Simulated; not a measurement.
# Sm2Cd4, PBE: a self-consistent calculation at fixed positions

Program: an electronic-structure code (development build), plane waves with its own PAW datasets. The cell matches entry 1524583 of the Crystallography Open Database, at 0.961 times its volume per atom.

## Input

Lengths are in Å, energies in eV and positions fractional. Keys for the starting density, mixing and convergence are left out.

```yaml
crystal:
  lattice:
    - [4.9126469, 0.0, 0.0]
    - [-4.9126469, 8.50895308, 0.0]
    - [0.0, 0.0, 3.41191665]
  atoms:
    - { symbol: Sm, position: [0.0, 0.0, 0.0], spin: 5.0 }
    - { symbol: Sm, position: [0.0, 0.5, 0.0], spin: -5.0 }
    - { symbol: Cd, position: [0.3333, 0.33335, 0.43] }
    - { symbol: Cd, position: [0.3333, 0.83335, 0.43] }
    - { symbol: Cd, position: [0.6667, 0.16665, 0.57] }
    - { symbol: Cd, position: [0.6667, 0.66665, 0.57] }
kpoints:
  mp_grid: { grid: [4, 2, 5], shift: [0.0, 0.5, 0.5] }
magnetization:
  spin_polarized: true
scf:
  occupations: { method: fermi_dirac }
  lower_state_search: "off"
hamiltonian:
  pseudopotentials: { kind: paw }
  xc: pbe
basis:
  ecutwfc: 420
```

## Result

- Free energy: -49508.6455 eV per cell, -8251.4409 eV per atom (its zero depends on the PAW datasets)
- Energy extrapolated to zero smearing: -49508.3816 eV per cell
- Valence electrons: 112
- k-points at the start of the run: 20
- Spin: collinear
- Total spin moment of the cell: about 0.0 μB

Electrons near each atom are the smooth valence density's integral over a sphere (radii in Å: Sm 1.40, Cd 1.40). The spheres may overlap, only waves up to 11 Å⁻¹ are summed, and the values aren't ionic charges. The spin moments are the program's own, from other spheres that don't overlap.

| Atom | Electrons | Spin moment, μB |
|---|---|---|
| Sm 1 | 13.81 | 5.74 |
| Sm 2 | 13.81 | -5.74 |
| Cd 3 | 18.85 | -0.01 |
| Cd 4 | 18.85 | 0.01 |
| Cd 5 | 18.85 | 0.01 |
| Cd 6 | 18.85 | -0.01 |

Long-wave Fourier components of the smooth valence density, as its integral over the cell times exp(-iG·r), in electrons:

| h k l | d, Å | Re | Im |
|---|---|---|---|
| 1 0 0 | 4.255 | -9.57 | 0.00 |
| 1 -2 0 | 4.255 | -9.60 | 0.00 |
| 0 2 0 | 4.255 | -9.55 | 0.00 |
| 0 0 1 | 3.412 | -33.3 | 0.00 |
| 1 0 1 | 2.662 | 19.5 | 0.00 |
| 1 0 -1 | 2.662 | 55.8 | 0.00 |
| 1 -2 1 | 2.662 | 55.8 | 0.00 |
| 1 -2 -1 | 2.662 | 19.6 | 0.00 |
| 0 2 1 | 2.662 | 55.8 | 0.00 |
| 0 2 -1 | 2.662 | 19.5 | 0.00 |
| 2 -2 0 | 2.456 | 59.8 | 0.00 |
| 1 2 0 | 2.456 | 59.8 | 0.00 |
| 1 -4 0 | 2.456 | 59.8 | 0.00 |
| 2 0 0 | 2.127 | -8.20 | 0.00 |

This state isn't known to be the ground state. An open f shell has many self-consistent states, and a run often ends in a higher one.
